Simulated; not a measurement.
# Zn2Na2Sb2, r2SCAN: a self-consistent calculation at fixed positions

Program: an electronic-structure code (development build), plane waves with its own PAW datasets. The cell is strained, with displaced atoms. It was generated, and needn't be a real material.

## Input

Lengths are in Å, energies in eV and positions fractional. Keys for the starting density, mixing and convergence are left out.

```yaml
crystal:
  lattice:
    - [4.459566, 0.016945, -0.003478]
    - [0.016945, 4.379148, -0.00607]
    - [-0.005868, -0.010239, 7.574013]
  atoms:
    - { symbol: Zn, position: [0.780353, 0.226403, 0.515745] }
    - { symbol: Zn, position: [0.214304, 0.734347, 0.506147] }
    - { symbol: Na, position: [0.227588, 0.271775, 0.174374] }
    - { symbol: Na, position: [0.769941, 0.684435, 0.841021] }
    - { symbol: Sb, position: [0.231813, 0.230019, 0.719007] }
    - { symbol: Sb, position: [0.717548, 0.763642, 0.254779] }
kpoints:
  mp_grid: { grid: [4, 4, 3], shift: [0.5, 0.0, 0.0] }
magnetization:
  spin_polarized: false
scf:
  occupations: { method: fermi_dirac, width: 0.0124 }
  lower_state_search: "off"
hamiltonian:
  pseudopotentials: { kind: paw }
  xc: r2scan
basis:
  ecutwfc: 500
```

## Result

- Free energy: -22628.8553 eV per cell, -3771.4759 eV per atom (its zero depends on the PAW datasets)
- Energy extrapolated to zero smearing: -22628.8553 eV per cell
- Valence electrons: 72
- k-points at the start of the run: 24
- Spin: not polarised

Electrons near each atom are the smooth valence density's integral over a sphere (radii in Å: Zn 1.40, Na 1.40, Sb 1.40). The spheres may overlap, only waves up to 11 Å⁻¹ are summed, and the values aren't ionic charges.

| Atom | Electrons |
|---|---|
| Zn 1 | 11.16 |
| Zn 2 | 11.13 |
| Na 3 | 8.25 |
| Na 4 | 8.25 |
| Sb 5 | 13.27 |
| Sb 6 | 13.14 |

Long-wave Fourier components of the smooth valence density, as the integral over the cell of the density times exp(-iG·r), in electrons:

| h k l | d, Å | Re | Im |
|---|---|---|---|
| 0 0 1 | 7.574 | -17.0 | 0.81 |
| 1 0 0 | 4.460 | 5.12 | -0.08 |
| 0 1 0 | 4.379 | -1.13 | -0.45 |
| 1 0 -1 | 3.845 | -11.0 | -1.17 |
| 1 0 1 | 3.840 | 4.81 | 5.81 |
| 0 1 -1 | 3.796 | -12.3 | 2.98 |
| 0 0 2 | 3.787 | -9.02 | -5.25 |
| 0 1 1 | 3.787 | 6.78 | 0.85 |
| 1 1 0 | 3.136 | -14.5 | -2.85 |
| 1 -1 0 | 3.113 | 13.6 | 2.71 |
| 1 1 -1 | 2.901 | -23.1 | -4.84 |
| 1 1 1 | 2.895 | -18.1 | -0.87 |
| 1 0 -2 | 2.889 | 17.2 | 1.46 |
| 1 0 2 | 2.884 | -10.6 | -0.42 |

This state isn't known to be the ground state.
